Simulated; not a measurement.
# Au8In4Rb2, PBE: a self-consistent calculation at fixed positions

Program: an electronic-structure code (development build), plane waves with its own PAW datasets. The cell is disordered. It was generated, and needn't be a real material.

## Input

Lengths are in Å, energies in eV and positions fractional. Keys for the starting density, mixing and convergence are left out.

```yaml
crystal:
  lattice:
    - [7.924653, -2.010372, -0.14844]
    - [0.441445, 6.321021, 0.483914]
    - [0.504, 0.022994, 6.603646]
  atoms:
    - { symbol: Au, position: [0.188008, 0.880526, 0.985878] }
    - { symbol: Au, position: [0.790011, 0.949062, 0.549693] }
    - { symbol: Au, position: [0.01692, 0.203558, 0.732545] }
    - { symbol: Au, position: [0.223997, 0.566152, 0.565132] }
    - { symbol: Au, position: [0.672023, 0.606963, 0.37477] }
    - { symbol: Au, position: [0.329559, 0.282627, 0.828703] }
    - { symbol: Au, position: [0.431742, 0.457079, 0.157931] }
    - { symbol: Au, position: [0.00423, 0.729754, 0.341898] }
    - { symbol: In, position: [0.615357, 0.131266, 0.81583] }
    - { symbol: In, position: [0.488871, 0.702588, 0.785409] }
    - { symbol: In, position: [0.646306, 0.168231, 0.225736] }
    - { symbol: In, position: [0.280234, 0.007149, 0.533231] }
    - { symbol: Rb, position: [0.051915, 0.240863, 0.22878] }
    - { symbol: Rb, position: [0.846617, 0.58499, 0.886675] }
kpoints:
  mp_grid: { grid: [3, 3, 3], shift: [0.0, 0.5, 0.5] }
magnetization:
  spin_polarized: false
scf:
  occupations: { method: fermi_dirac }
  lower_state_search: "off"
hamiltonian:
  pseudopotentials: { kind: paw }
  xc: pbe
basis:
  ecutwfc: 420
```

## Result

- Free energy: -134119.6450 eV per cell, -9579.9746 eV per atom (its zero depends on the PAW datasets)
- Energy extrapolated to zero smearing: -134119.5676 eV per cell
- Valence electrons: 222
- k-points at the start of the run: 14
- Spin: not polarised

Electrons near each atom are the smooth valence density's integral over a sphere (radii in Å: Au 1.40, In 1.40, Rb 1.40). The spheres may overlap, only waves up to 11 Å⁻¹ are summed, and the values aren't ionic charges.

| Atom | Electrons |
|---|---|
| Au 1 | 17.80 |
| Au 2 | 17.99 |
| Au 3 | 17.91 |
| Au 4 | 17.91 |
| Au 5 | 17.89 |
| Au 6 | 18.07 |
| Au 7 | 17.91 |
| Au 8 | 17.88 |
| In 9 | 11.57 |
| In 10 | 11.55 |
| In 11 | 11.44 |
| In 12 | 11.44 |
| Rb 13 | 7.56 |
| Rb 14 | 7.54 |

Long-wave Fourier components of the smooth valence density, as its integral over the cell times exp(-iG·r), in electrons:

| h k l | d, Å | Re | Im |
|---|---|---|---|
| 1 0 0 | 8.025 | -1.82 | -17.5 |
| 0 0 1 | 6.582 | -16.4 | 14.9 |
| 0 1 0 | 6.224 | -2.10 | 2.45 |
| 1 -1 0 | 5.426 | 26.1 | -0.82 |
| 1 0 1 | 5.277 | 2.30 | -16.5 |
| 1 0 -1 | 4.920 | -37.0 | -17.6 |
| 0 1 1 | 4.756 | 18.7 | -2.01 |
| 1 1 0 | 4.530 | 13.1 | 20.2 |
| 0 1 -1 | 4.320 | -20.4 | -42.3 |
| 1 -1 -1 | 4.262 | 27.0 | -17.0 |
| 1 -1 1 | 4.115 | -32.8 | -22.7 |
| 2 0 0 | 4.013 | -12.6 | -12.2 |
| 1 1 1 | 3.940 | 25.4 | -23.1 |
| 2 -1 0 | 3.697 | -19.9 | -2.62 |

This state isn't known to be the ground state.
